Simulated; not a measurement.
# Sr2Se2O6, HSE06: a self-consistent calculation at fixed positions

Program: an electronic-structure code (development build), plane waves with its own PAW datasets. The cell matches entry 2213989 of the Crystallography Open Database, at 1.016 times its volume per atom.

## Input

Lengths are in Å, energies in eV and positions fractional. Keys for the starting density, mixing and convergence are left out.

```yaml
crystal:
  lattice:
    - [6.605383, 0.0, 0.0]
    - [0.0, 5.504218, 0.0]
    - [-1.340782, 0.0, 4.273462]
  atoms:
    - { symbol: Sr, position: [0.7016, 0.25, 0.3473] }
    - { symbol: Sr, position: [0.2984, 0.75, 0.6527] }
    - { symbol: Se, position: [0.1566, 0.25, 0.0639] }
    - { symbol: Se, position: [0.8434, 0.75, 0.9361] }
    - { symbol: O, position: [0.1081, 0.25, 0.6735] }
    - { symbol: O, position: [0.8919, 0.75, 0.3265] }
    - { symbol: O, position: [0.3287, 0.4855, 0.1743] }
    - { symbol: O, position: [0.6713, 0.9855, 0.8257] }
    - { symbol: O, position: [0.6713, 0.5145, 0.8257] }
    - { symbol: O, position: [0.3287, 0.0145, 0.1743] }
kpoints:
  mp_grid: { grid: [2, 2, 3], shift: [0, 0, 0] }
magnetization:
  spin_polarized: false
scf:
  occupations: { method: fermi_dirac }
hamiltonian:
  pseudopotentials: { kind: paw }
  xc: hse06
basis:
  ecutwfc: 420
```

## Result

The hybrid ran on the mesh above. Its free energy and density were then corrected to a 3×3×4 mesh, by adding the change that a PBE run showed between the two meshes.

- Free energy: -21441.8029 eV per cell, -2144.1803 eV per atom (its zero depends on the PAW datasets)
- Valence electrons: 88
- k-points at the start of the run: 8
- Spin: not polarised

Electrons near each atom are the smooth valence density's integral over a sphere (radii in Å: Sr 1.40, Se 1.40, O 0.95). The spheres may overlap, only waves up to 11 Å⁻¹ are summed, and the values aren't ionic charges.

| Atom | Electrons |
|---|---|
| Sr 1 | 7.97 |
| Sr 2 | 7.97 |
| Se 3 | 16.95 |
| Se 4 | 16.95 |
| O 5 | 5.80 |
| O 6 | 5.80 |
| O 7 | 5.81 |
| O 8 | 5.81 |
| O 9 | 5.81 |
| O 10 | 5.81 |

Long-wave Fourier components of the smooth valence density, as its integral over the cell times exp(-iG·r), in electrons:

| h k l | d, Å | Re | Im |
|---|---|---|---|
| 1 0 0 | 6.303 | 9.01 | 0.00 |
| 0 0 1 | 4.274 | 20.7 | 0.00 |
| 1 0 -1 | 4.163 | 15.5 | 0.00 |
| 1 1 0 | 4.146 | -17.0 | 0.00 |
| 1 -1 0 | 4.146 | 17.0 | 0.00 |
| 0 1 1 | 3.376 | -10.5 | 0.00 |
| 0 1 -1 | 3.376 | 10.5 | 0.00 |
| 1 1 -1 | 3.320 | -25.7 | 0.00 |
| 1 -1 -1 | 3.320 | 25.7 | 0.00 |
| 2 0 0 | 3.151 | -24.6 | 0.00 |
| 1 0 1 | 3.129 | -3.50 | 0.00 |
| 2 0 -1 | 3.002 | -17.6 | 0.00 |
| 0 2 0 | 2.752 | -20.2 | 0.00 |
| 2 1 0 | 2.735 | -30.2 | 0.00 |

This state isn't known to be the ground state.
